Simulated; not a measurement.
# W2Pt, a composed functional: a self-consistent calculation at fixed positions

Program: an electronic-structure code (development build), plane waves with its own PAW datasets. The cell is a known structure type with other elements put in, at an estimated volume. It was generated, and needn't be a real material.

## Input

Lengths are in Å, energies in eV and positions fractional. Keys for the starting density, mixing and convergence are left out.

```yaml
crystal:
  lattice:
    - [4.15966014, 0.0, 0.0]
    - [0.0, 4.15966014, 0.0]
    - [0.0, 0.0, 2.58525485]
  atoms:
    - { symbol: W, position: [0.0, 0.5, 0.5], spin: 1.0 }
    - { symbol: W, position: [0.5, 0.0, 0.5], spin: 1.0 }
    - { symbol: Pt, position: [0.0, 0.0, 0.0], spin: 0.0 }
kpoints:
  mp_grid: { grid: [4, 4, 7], shift: [0, 0, 0] }
magnetization:
  spin_polarized: true
scf:
  occupations: { method: fermi_dirac }
hamiltonian:
  pseudopotentials: { kind: paw }
  xc:
    exchange: pbe
    correlation: pbe
    exx: { coeff: 0.273, omega: 0.266 }
basis:
  ecutwfc: 420
```

## Result

- Free energy: -33290.7529 eV per cell, -11096.9176 eV per atom (its zero depends on the PAW datasets)
- Energy extrapolated to zero smearing: -33290.7170 eV per cell
- Valence electrons: 46
- k-points at the start of the run: 24
- Spin: collinear, with every site's spin moment under 0.01 μB

Electrons near each atom are the smooth valence density's integral over a sphere (radii in Å: W 1.40, Pt 1.40). The spheres may overlap, only waves up to 11 Å⁻¹ are summed, and the values aren't ionic charges.

| Atom | Electrons |
|---|---|
| W 1 | 13.13 |
| W 2 | 13.13 |
| Pt 3 | 18.50 |

Long-wave Fourier components of the smooth valence density, as its integral over the cell times exp(-iG·r), in electrons:

| h k l | d, Å | Re | Im |
|---|---|---|---|
| 0 1 0 | 4.160 | 13.6 | 0.00 |
| 1 0 0 | 4.160 | 13.6 | 0.00 |
| 1 1 0 | 2.941 | -3.70 | 0.00 |
| 1 -1 0 | 2.941 | -3.70 | 0.00 |
| 0 0 1 | 2.585 | -2.71 | 0.00 |
| 0 1 1 | 2.196 | 7.37 | 0.00 |
| 0 1 -1 | 2.196 | 7.37 | 0.00 |
| 1 0 1 | 2.196 | 7.37 | 0.00 |
| 1 0 -1 | 2.196 | 7.37 | 0.00 |
| 0 2 0 | 2.080 | 15.3 | 0.00 |
| 2 0 0 | 2.080 | 15.3 | 0.00 |
| 1 1 1 | 1.942 | 13.2 | 0.00 |
| 1 1 -1 | 1.942 | 13.2 | 0.00 |
| 1 -1 1 | 1.942 | 13.2 | 0.00 |

This state isn't known to be the ground state.
